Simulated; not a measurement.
# Sc2Cu2, a composed functional: a self-consistent calculation at fixed positions

Program: an electronic-structure code (development build), plane waves with its own PAW datasets. The cell is a known structure type with other elements put in, at an estimated volume. It was generated, and needn't be a real material.

## Input

Lengths are in Å, energies in eV and positions fractional. Keys for the starting density, mixing and convergence are left out.

```yaml
crystal:
  lattice:
    - [5.196358, 6.009512, 0.0]
    - [5.196358, -6.009512, 0.0]
    - [1.375161, 0.0, -5.671232]
  atoms:
    - { symbol: Sc, position: [0.375, 0.625, 0.75], spin: 0.0 }
    - { symbol: Sc, position: [0.625, 0.375, 0.25], spin: 0.0 }
    - { symbol: Cu, position: [0.0, 0.0, 0.0], spin: 1.0 }
    - { symbol: Cu, position: [0.0, 0.0, 0.5], spin: 1.0 }
kpoints:
  mp_grid: { grid: [3, 3, 3], shift: [0, 0, 0] }
magnetization:
  spin_polarized: true
scf:
  occupations: { method: gaussian, width: 0.0876 }
hamiltonian:
  pseudopotentials: { kind: paw }
  xc:
    exchange: pbe
    correlation: pbe
    exx: { coeff: 0.16, omega: 0.307 }
basis:
  ecutwfc: 420
```

## Result

- Free energy: -17510.1663 eV per cell, -4377.5416 eV per atom (its zero depends on the PAW datasets)
- Energy extrapolated to zero smearing: -17510.1613 eV per cell
- Valence electrons: 60
- k-points at the start of the run: 10
- Spin: collinear
- Total spin moment of the cell: about -2.5 μB

Electrons near each atom are the smooth valence density's integral over a sphere (radii in Å: Sc 1.40, Cu 1.40). The spheres may overlap, only waves up to 11 Å⁻¹ are summed, and the values aren't ionic charges. The spin moments are the program's own, from other spheres that don't overlap.

| Atom | Electrons | Spin moment, μB |
|---|---|---|
| Sc 1 | 9.23 | -1.29 |
| Sc 2 | 9.23 | -1.29 |
| Cu 3 | 17.97 | 0.09 |
| Cu 4 | 17.97 | 0.09 |

Long-wave Fourier components of the smooth valence density, as its integral over the cell times exp(-iG·r), in electrons:

| h k l | d, Å | Re | Im |
|---|---|---|---|
| 0 1 0 | 7.732 | 22.7 | 0.00 |
| 1 0 0 | 7.732 | 22.7 | 0.00 |
| 1 -1 0 | 6.010 | 35.8 | 0.00 |
| 1 1 0 | 5.050 | 51.3 | 0.00 |
| 0 1 1 | 5.026 | -11.9 | 0.00 |
| 1 0 1 | 5.026 | 11.9 | 0.00 |
| 0 1 -1 | 4.224 | 11.0 | 0.00 |
| 1 0 -1 | 4.224 | -11.0 | 0.00 |
| 1 -1 1 | 4.125 | -15.5 | 0.00 |
| 1 -1 -1 | 4.125 | 15.5 | 0.00 |
| 0 2 0 | 3.866 | 32.3 | 0.00 |
| 2 0 0 | 3.866 | 32.3 | 0.00 |
| 1 -2 0 | 3.724 | 41.8 | 0.00 |
| 2 -1 0 | 3.724 | 41.8 | 0.00 |

This state isn't known to be the ground state.
